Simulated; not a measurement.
# S2TbK, PBE with spin-orbit coupling: a self-consistent calculation at fixed positions

Program: an electronic-structure code (development build), plane waves with its own PAW datasets. The cell is a known structure type with other elements put in, at an estimated volume. It was generated, and needn't be a real material.

## Input

Lengths are in Å, energies in eV and positions fractional. Keys for the starting density, mixing and convergence are left out.

```yaml
crystal:
  lattice:
    - [2.054118, 3.557835, 0.0]
    - [-2.054118, 3.557835, 0.0]
    - [0.0, -2.37189, 7.3662]
  atoms:
    - { symbol: S, position: [0.23501, 0.23501, 0.70503] }
    - { symbol: S, position: [0.76499, 0.76499, 0.29497] }
    - { symbol: Tb, position: [0.5, 0.5, 0.5], spin: 6, spin_axis: [0.5, 0.86603, 0.0] }
    - { symbol: K, position: [0.0, 0.0, 0.0] }
kpoints:
  mp_grid: { grid: [5, 5, 3], shift: [0.0, 0.0, 0.0] }
magnetization:
  noncollinear: true
  spin_orbit: true
scf:
  occupations: { method: fermi_dirac, width: 0.0307 }
hamiltonian:
  pseudopotentials: { kind: paw_fr }
  xc: pbe
basis:
  ecutwfc: 420
```

## Result

- Free energy: -13304.2231 eV per cell, -3326.0558 eV per atom (its zero depends on the PAW datasets)
- Energy extrapolated to zero smearing: -13304.2216 eV per cell
- Valence electrons: 40
- k-points at the start of the run: 38
- Spin: spinor wavefunctions
- Total spin moment of the cell: about (4.7, 2.7, 2.4) μB

Electrons near each atom are the smooth valence density's integral over a sphere (radii in Å: S 1.32, Tb 1.40, K 1.40). The spheres may overlap, only waves up to 11 Å⁻¹ are summed, and the values aren't ionic charges. The spin moments are the program's own, under a smooth weight round each atom that overlaps its neighbours', so an atom can show some of a neighbour's spin and they needn't add up to the total.

| Atom | Electrons | Spin moment (x, y, z), μB |
|---|---|---|
| S 1 | 5.36 | 0.02, 0.01, 0.01 |
| S 2 | 5.36 | 0.02, 0.01, 0.01 |
| Tb 3 | 16.64 | 4.45, 2.58, 2.22 |
| K 4 | 7.85 | 0.00, 0.00, 0.00 |

Long-wave Fourier components of the smooth valence density, as its integral over the cell times exp(-iG·r), in electrons:

| h k l | d, Å | Re | Im |
|---|---|---|---|
| 0 0 1 | 7.366 | -12.1 | 0.00 |
| 0 0 2 | 3.683 | 13.0 | 0.00 |
| 0 1 0 | 3.513 | -6.38 | 0.00 |
| 1 0 0 | 3.513 | -6.38 | 0.00 |
| 1 1 -1 | 3.513 | -6.38 | 0.00 |
| 0 1 -1 | 3.387 | 11.7 | 0.00 |
| 1 0 -1 | 3.387 | 11.7 | 0.00 |
| 1 1 0 | 3.387 | 11.7 | 0.00 |
| 0 1 1 | 2.991 | 21.5 | 0.00 |
| 1 0 1 | 2.991 | 21.5 | 0.00 |
| 1 1 -2 | 2.991 | 21.5 | 0.00 |
| 0 1 -2 | 2.771 | -4.02 | 0.00 |
| 1 0 -2 | 2.771 | -4.02 | 0.00 |
| 1 1 1 | 2.771 | -4.02 | 0.00 |

This state isn't known to be the ground state. An open f shell has many self-consistent states, and a run often ends in a higher one.
